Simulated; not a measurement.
# Dy4Pd4Pb2, PBE: a self-consistent calculation at fixed positions

Program: an electronic-structure code (development build), plane waves with its own PAW datasets. The cell is a known structure type with other elements put in, then strained and with its atoms displaced. It was generated, and needn't be a real material.

## Input

Lengths are in Å, energies in eV and positions fractional. Keys for the starting density, mixing and convergence are left out.

```yaml
crystal:
  lattice:
    - [7.624425, 0.210516, -0.044039]
    - [0.210516, 7.476959, 0.175254]
    - [-0.021525, 0.085658, 3.627739]
  atoms:
    - { symbol: Dy, position: [0.216305, 0.653675, 0.51165] }
    - { symbol: Dy, position: [0.318211, 0.145721, 0.463852] }
    - { symbol: Dy, position: [0.844905, 0.348804, 0.569869] }
    - { symbol: Dy, position: [0.666085, 0.832029, 0.470327] }
    - { symbol: Pd, position: [0.401603, 0.873368, 0.004751] }
    - { symbol: Pd, position: [0.123652, 0.364613, 0.021656] }
    - { symbol: Pd, position: [0.608694, 0.167024, 0.067545] }
    - { symbol: Pd, position: [0.890915, 0.651134, 0.964642] }
    - { symbol: Pb, position: [0.00208, 0.98657, 0.940131] }
    - { symbol: Pb, position: [0.447352, 0.522855, 0.971557] }
kpoints:
  mp_grid: { grid: [3, 3, 5], shift: [0.5, 0.0, 0.0] }
magnetization:
  spin_polarized: false
scf:
  occupations: { method: fermi_dirac }
  lower_state_search: "off"
hamiltonian:
  pseudopotentials: { kind: paw }
  xc: pbe
basis:
  ecutwfc: 420
```

## Result

- Free energy: -94115.5241 eV per cell, -9411.5524 eV per atom (its zero depends on the PAW datasets)
- Energy extrapolated to zero smearing: -94114.0328 eV per cell
- Valence electrons: 180
- k-points at the start of the run: 23
- Spin: not polarised

Electrons near each atom are the smooth valence density's integral over a sphere (radii in Å: Dy 1.40, Pd 1.40, Pb 1.40). The spheres may overlap, only waves up to 11 Å⁻¹ are summed, and the values aren't ionic charges.

| Atom | Electrons |
|---|---|
| Dy 1 | 18.24 |
| Dy 2 | 18.15 |
| Dy 3 | 18.03 |
| Dy 4 | 18.11 |
| Pd 5 | 17.63 |
| Pd 6 | 17.54 |
| Pd 7 | 17.39 |
| Pd 8 | 17.47 |
| Pb 9 | 12.16 |
| Pb 10 | 12.39 |

Long-wave Fourier components of the smooth valence density, as its integral over the cell times exp(-iG·r), in electrons:

| h k l | d, Å | Re | Im |
|---|---|---|---|
| 1 0 0 | 7.615 | -3.76 | -8.10 |
| 0 1 0 | 7.462 | -1.54 | 2.88 |
| 1 1 0 | 5.486 | -24.3 | -1.69 |
| 1 -1 0 | 5.186 | -22.8 | 6.87 |
| 2 0 0 | 3.808 | -8.89 | 10.7 |
| 0 2 0 | 3.731 | -16.4 | -0.14 |
| 0 0 1 | 3.624 | 13.5 | 1.40 |
| 2 1 0 | 3.471 | -0.60 | -6.64 |
| 1 2 0 | 3.427 | -12.7 | -4.25 |
| 0 1 1 | 3.323 | -5.63 | -9.61 |
| 2 -1 0 | 3.317 | 11.8 | -5.02 |
| 1 0 -1 | 3.290 | 5.49 | -13.0 |
| 1 -2 0 | 3.279 | 18.2 | -15.3 |
| 1 0 1 | 3.255 | -2.01 | 12.6 |

This state isn't known to be the ground state.
